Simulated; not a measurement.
# S2Na4, r2SCAN: a self-consistent calculation at fixed positions

Program: an electronic-structure code (development build), plane waves with its own PAW datasets. The cell is a slab in vacuum. It was generated, and needn't be a real material.

## Input

Lengths are in Å, energies in eV and positions fractional. Keys for the starting density, mixing and convergence are left out.

```yaml
crystal:
  lattice:
    - [4.512087, 0.0, 0.0]
    - [-2.408618, -3.901895, 0.0]
    - [0.0, 0.0, 21.6078532]
  atoms:
    - { symbol: S, position: [0.728148, 0.3442, 0.53664985] }
    - { symbol: S, position: [0.291006, 0.634133, 0.3933755] }
    - { symbol: Na, position: [0.029112, 0.972991, 0.47006442] }
    - { symbol: Na, position: [0.988043, 0.98748, 0.6066245] }
    - { symbol: Na, position: [0.650321, 0.33004, 0.40512305] }
    - { symbol: Na, position: [0.367202, 0.650148, 0.53193671] }
kpoints:
  mp_grid: { grid: [5, 5, 1], shift: [0.5, 0.5, 0.0] }
magnetization:
  spin_polarized: false
scf:
  occupations: { method: cold, width: 0.1814 }
  lower_state_search: "off"
hamiltonian:
  pseudopotentials: { kind: paw }
  xc: r2scan
efield:
  axis: 3
  dipole_correction: true
basis:
  ecutwfc: 500
```

## Result

- Free energy: -7770.6329 eV per cell, -1295.1055 eV per atom (its zero depends on the PAW datasets)
- Energy extrapolated to zero smearing: -7770.6528 eV per cell
- Valence electrons: 48
- k-points at the start of the run: 13
- Spin: not polarised

Electrons near each atom are the smooth valence density's integral over a sphere (radii in Å: S 1.32, Na 1.40). The spheres may overlap, only waves up to 11 Å⁻¹ are summed, and the values aren't ionic charges.

| Atom | Electrons |
|---|---|
| S 1 | 5.35 |
| S 2 | 5.25 |
| Na 3 | 8.31 |
| Na 4 | 8.21 |
| Na 5 | 8.45 |
| Na 6 | 8.50 |

Long-wave Fourier components of the smooth valence density, as its integral over the cell times exp(-iG·r), in electrons:

| h k l | d, Å | Re | Im |
|---|---|---|---|
| 0 0 1 | 21.608 | -42.3 | -1.80 |
| 0 0 2 | 10.804 | 27.7 | 2.58 |
| 0 0 3 | 7.203 | -10.4 | -1.82 |
| 0 0 4 | 5.402 | -2.95 | -0.08 |
| 0 0 5 | 4.322 | 8.83 | 2.20 |
| 1 -1 0 | 3.972 | 4.32 | -1.37 |
| 1 -1 1 | 3.906 | -6.71 | 6.21 |
| 1 -1 -1 | 3.906 | -0.88 | -4.32 |
| 0 1 0 | 3.902 | 1.79 | 0.99 |
| 0 1 1 | 3.840 | -3.77 | 3.98 |
| 0 1 -1 | 3.840 | 0.84 | -6.58 |
| 1 0 0 | 3.840 | 3.69 | -0.20 |
| 1 0 1 | 3.780 | -2.46 | 5.48 |
| 1 0 -1 | 3.780 | -3.67 | -4.44 |

This state isn't known to be the ground state.
